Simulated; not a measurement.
# GdFe2Ge2, a composed functional: a self-consistent calculation at fixed positions

Program: an electronic-structure code (development build), plane waves with its own PAW datasets. The cell is a known structure type with other elements put in, at an estimated volume. It was generated, and needn't be a real material.

## Input

Lengths are in Å, energies in eV and positions fractional. Keys for the starting density, mixing and convergence are left out.

```yaml
crystal:
  lattice:
    - [0.0, 4.11417637, 0.0]
    - [4.11417637, 0.0, 0.0]
    - [2.05708819, 2.05708819, -5.42624562]
  atoms:
    - { symbol: Gd, position: [0.0, 0.0, 0.0] }
    - { symbol: Fe, position: [0.75, 0.25, 0.5] }
    - { symbol: Fe, position: [0.25, 0.75, 0.5] }
    - { symbol: Ge, position: [0.33842, 0.33842, 0.32316] }
    - { symbol: Ge, position: [0.66158, 0.66158, 0.67684] }
kpoints:
  mp_grid: { grid: [5, 5, 4], shift: [0.5, 0.5, 0.0] }
magnetization:
  spin_polarized: false
scf:
  occupations: { method: fermi_dirac }
  lower_state_search: standard
hamiltonian:
  pseudopotentials: { kind: paw }
  xc: { exchange: r2scan, correlation: pbe }
basis:
  ecutwfc: 500
```

## Result

- Free energy: -26912.9205 eV per cell, -5382.5841 eV per atom (its zero depends on the PAW datasets)
- Energy extrapolated to zero smearing: -26912.8175 eV per cell
- Valence electrons: 78
- k-points at the start of the run: 33
- Spin: not polarised

Electrons near each atom are the smooth valence density's integral over a sphere (radii in Å: Gd 1.40, Fe 1.40, Ge 1.40). The spheres may overlap, only waves up to 11 Å⁻¹ are summed, and the values aren't ionic charges.

| Atom | Electrons |
|---|---|
| Gd 1 | 15.72 |
| Fe 2 | 16.07 |
| Fe 3 | 16.07 |
| Ge 4 | 13.41 |
| Ge 5 | 13.41 |

Long-wave Fourier components of the smooth valence density, as its integral over the cell times exp(-iG·r), in electrons:

| h k l | d, Å | Re | Im |
|---|---|---|---|
| 0 0 1 | 5.426 | -24.9 | 0.00 |
| 0 1 0 | 3.847 | 0.99 | 0.00 |
| 1 0 0 | 3.847 | 0.99 | 0.00 |
| 0 1 1 | 3.847 | 0.99 | 0.00 |
| 1 0 1 | 3.847 | 0.99 | 0.00 |
| 1 1 1 | 2.909 | 6.72 | 0.00 |
| 1 -1 0 | 2.909 | 6.72 | 0.00 |
| 0 1 -1 | 2.717 | 27.8 | 0.00 |
| 1 0 -1 | 2.717 | 27.8 | 0.00 |
| 0 1 2 | 2.717 | 27.8 | 0.00 |
| 1 0 2 | 2.717 | 27.8 | 0.00 |
| 0 0 2 | 2.713 | 19.9 | 0.00 |
| 1 1 0 | 2.564 | 22.1 | 0.00 |
| 1 1 2 | 2.564 | 22.1 | 0.00 |

This state isn't known to be the ground state.
